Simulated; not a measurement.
# Cs2H6B6, a composed functional: a self-consistent calculation at fixed positions

Program: an electronic-structure code (development build), plane waves with its own PAW datasets. The cell matches entry 1540351 of the Crystallography Open Database, at 0.998 times its volume per atom.

## Input

Lengths are in Å, energies in eV and positions fractional. Keys for the starting density, mixing and convergence are left out.

```yaml
crystal:
  lattice:
    - [0.0, 4.779477, 4.779477]
    - [4.779477, 0.0, 4.779477]
    - [4.779477, 4.779477, 0.0]
  atoms:
    - { symbol: Cs, position: [0.25, 0.25, 0.25] }
    - { symbol: Cs, position: [0.75, 0.75, 0.75] }
    - { symbol: H, position: [0.7565, 0.2435, 0.2435] }
    - { symbol: H, position: [0.2435, 0.7565, 0.2435] }
    - { symbol: H, position: [0.2435, 0.7565, 0.7565] }
    - { symbol: H, position: [0.7565, 0.2435, 0.7565] }
    - { symbol: H, position: [0.2435, 0.2435, 0.7565] }
    - { symbol: H, position: [0.7565, 0.7565, 0.2435] }
    - { symbol: B, position: [0.8726, 0.1274, 0.1274] }
    - { symbol: B, position: [0.1274, 0.8726, 0.1274] }
    - { symbol: B, position: [0.1274, 0.8726, 0.8726] }
    - { symbol: B, position: [0.8726, 0.1274, 0.8726] }
    - { symbol: B, position: [0.1274, 0.1274, 0.8726] }
    - { symbol: B, position: [0.8726, 0.8726, 0.1274] }
kpoints:
  mp_grid: { grid: [3, 3, 3], shift: [0.0, 0.0, 0.0] }
magnetization:
  spin_polarized: false
scf:
  occupations: { method: fermi_dirac }
  lower_state_search: "off"
hamiltonian:
  pseudopotentials: { kind: paw }
  xc:
    exchange: { pbe: { weight: 1.0, kappa: 0.676, mu: 0.1958 } }
    correlation: pbe
basis:
  ecutwfc: 420
```

## Result

- Free energy: -12316.3047 eV per cell, -879.7360 eV per atom (its zero depends on the PAW datasets)
- Energy extrapolated to zero smearing: -12316.3047 eV per cell
- Valence electrons: 42
- k-points at the start of the run: 4
- Spin: not polarised

Electrons near each atom are the smooth valence density's integral over a sphere (radii in Å: Cs 1.40, H 0.66, B 1.15). The spheres may overlap, only waves up to 11 Å⁻¹ are summed, and the values aren't ionic charges.

| Atom | Electrons |
|---|---|
| Cs 1 | 6.68 |
| Cs 2 | 6.68 |
| H 3 | 0.85 |
| H 4 | 0.85 |
| H 5 | 0.85 |
| H 6 | 0.85 |
| H 7 | 0.85 |
| H 8 | 0.85 |
| B 9 | 3.73 |
| B 10 | 3.73 |
| B 11 | 3.73 |
| B 12 | 3.73 |
| B 13 | 3.73 |
| B 14 | 3.73 |

Long-wave Fourier components of the smooth valence density, as its integral over the cell times exp(-iG·r), in electrons:

| h k l | d, Å | Re | Im |
|---|---|---|---|
| 0 1 0 | 5.519 | 10.5 | 0.00 |
| 1 0 0 | 5.519 | 10.5 | 0.00 |
| 0 0 1 | 5.519 | 10.5 | 0.00 |
| 1 1 1 | 5.519 | 10.5 | 0.00 |
| 0 1 1 | 4.779 | -0.45 | 0.00 |
| 1 0 1 | 4.779 | -0.45 | 0.00 |
| 1 1 0 | 4.779 | -0.45 | 0.00 |
| 1 1 2 | 3.380 | 9.02 | 0.00 |
| 1 -1 0 | 3.380 | 9.02 | 0.00 |
| 0 1 -1 | 3.380 | 9.02 | 0.00 |
| 1 0 -1 | 3.380 | 9.02 | 0.00 |
| 1 2 1 | 3.380 | 9.02 | 0.00 |
| 2 1 1 | 3.380 | 9.02 | 0.00 |
| 0 1 2 | 2.882 | 1.62 | 0.00 |

This state isn't known to be the ground state.
